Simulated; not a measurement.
# Be4As2, PBE with spin-orbit coupling: a self-consistent calculation at fixed positions

Program: an electronic-structure code (development build), plane waves with its own PAW datasets. The cell is a known structure type with other elements put in, then strained and with its atoms displaced. It was generated, and needn't be a real material.

## Input

Lengths are in Å, energies in eV and positions fractional. Keys for the starting density, mixing and convergence are left out.

```yaml
crystal:
  lattice:
    - [0.025506, 3.65466, -0.031427]
    - [3.626962, 0.025506, 0.023855]
    - [1.785871, 1.893258, -6.309863]
  atoms:
    - { symbol: Be, position: [0.561869, 0.03169, 0.980133] }
    - { symbol: Be, position: [0.00765, 0.484379, 0.017326] }
    - { symbol: Be, position: [0.292671, 0.304444, 0.339635] }
    - { symbol: Be, position: [0.665453, 0.656462, 0.659145] }
    - { symbol: As, position: [0.125909, 0.147867, 0.719755] }
    - { symbol: As, position: [0.849128, 0.837882, 0.269188] }
kpoints:
  mp_grid: { grid: [5, 5, 3], shift: [0.5, 0.5, 0.5] }
magnetization:
  noncollinear: true
  spin_orbit: true
scf:
  occupations: { method: fermi_dirac, width: 0.1032 }
hamiltonian:
  pseudopotentials: { kind: paw_fr }
  xc: pbe
basis:
  ecutwfc: 420
```

## Result

- Free energy: -10081.3654 eV per cell, -1680.2276 eV per atom (its zero depends on the PAW datasets)
- Energy extrapolated to zero smearing: -10081.3416 eV per cell
- Valence electrons: 38
- k-points at the start of the run: 38
- Spin: spinor wavefunctions, with every site's spin moment under 0.01 μB

Electrons near each atom are the smooth valence density's integral over a sphere (radii in Å: Be 1.31, As 1.40). The spheres may overlap, only waves up to 11 Å⁻¹ are summed, and the values aren't ionic charges.

| Atom | Electrons |
|---|---|
| Be 1 | 1.77 |
| Be 2 | 1.74 |
| Be 3 | 1.56 |
| Be 4 | 1.55 |
| As 5 | 14.20 |
| As 6 | 14.20 |

Long-wave Fourier components of the smooth valence density, as its integral over the cell times exp(-iG·r), in electrons:

| h k l | d, Å | Re | Im |
|---|---|---|---|
| 0 0 1 | 6.305 | -2.80 | -0.12 |
| 1 0 1 | 3.526 | 13.6 | 1.63 |
| 0 1 0 | 3.497 | 11.7 | 0.23 |
| 1 0 0 | 3.494 | 13.7 | 1.31 |
| 0 1 1 | 3.473 | 15.2 | 1.11 |
| 0 0 2 | 3.152 | -19.1 | -1.37 |
| 1 0 2 | 2.781 | -15.4 | -2.33 |
| 0 1 -1 | 2.764 | -16.5 | -0.33 |
| 1 0 -1 | 2.735 | -15.4 | -0.32 |
| 0 1 2 | 2.728 | -14.1 | -1.52 |
| 1 1 1 | 2.592 | 17.7 | 3.20 |
| 1 -1 0 | 2.556 | 17.8 | 0.72 |
| 1 1 2 | 2.400 | -1.09 | 0.00 |
| 1 1 0 | 2.395 | -5.03 | -0.48 |

This state isn't known to be the ground state.
